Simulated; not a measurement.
# PdRh, r2SCAN: a self-consistent calculation at fixed positions

Program: an electronic-structure code (development build), plane waves with its own PAW datasets. The cell is a crystal's, with a point defect. It was generated, and needn't be a real material.

## Input

Lengths are in Å, energies in eV and positions fractional. Keys for the starting density, mixing and convergence are left out.

```yaml
crystal:
  lattice:
    - [3.128729, -0.072124, -0.009221]
    - [-0.072124, 3.113289, -0.038769]
    - [-0.009221, -0.038769, 2.965076]
  atoms:
    - { symbol: Pd, position: [0.003291, 0.013192, 0.99544] }
    - { symbol: Rh, position: [0.491099, 0.527113, 0.498619] }
kpoints:
  mp_grid: { grid: [6, 6, 6], shift: [0.5, 0.5, 0.0] }
magnetization:
  spin_polarized: false
scf:
  occupations: { method: fermi_dirac }
  lower_state_search: "off"
hamiltonian:
  pseudopotentials: { kind: paw }
  xc: r2scan
basis:
  ecutwfc: 500
```

## Result

- Free energy: -13400.4497 eV per cell, -6700.2248 eV per atom (its zero depends on the PAW datasets)
- Energy extrapolated to zero smearing: -13400.3938 eV per cell
- Valence electrons: 35
- k-points at the start of the run: 108
- Spin: not polarised

Electrons near each atom are the smooth valence density's integral over a sphere (radii in Å: Pd 1.40, Rh 1.40). The spheres may overlap, only waves up to 11 Å⁻¹ are summed, and the values aren't ionic charges.

| Atom | Electrons |
|---|---|
| Pd 1 | 17.49 |
| Rh 2 | 16.28 |

Long-wave Fourier components of the smooth valence density, as its integral over the cell times exp(-iG·r), in electrons:

| h k l | d, Å | Re | Im |
|---|---|---|---|
| 1 0 0 | 3.126 | 0.97 | -0.87 |
| 0 1 0 | 3.110 | 1.08 | 0.88 |
| 0 0 1 | 2.964 | 0.94 | 0.24 |
| 1 -1 0 | 2.258 | 16.4 | 2.32 |
| 0 1 -1 | 2.174 | 15.7 | -2.27 |
| 1 0 -1 | 2.159 | 15.7 | -0.05 |
| 1 1 0 | 2.155 | 15.6 | -1.70 |
| 1 0 1 | 2.144 | 15.5 | 0.54 |
| 0 1 1 | 2.119 | 15.2 | -1.60 |
| 1 -1 1 | 1.808 | 0.76 | -0.74 |
| 1 -1 -1 | 1.784 | 0.74 | -0.98 |
| 1 1 -1 | 1.762 | 0.60 | -0.13 |
| 1 1 1 | 1.725 | 0.60 | 0.11 |
| 2 0 0 | 1.563 | 8.87 | 0.28 |

This state isn't known to be the ground state.
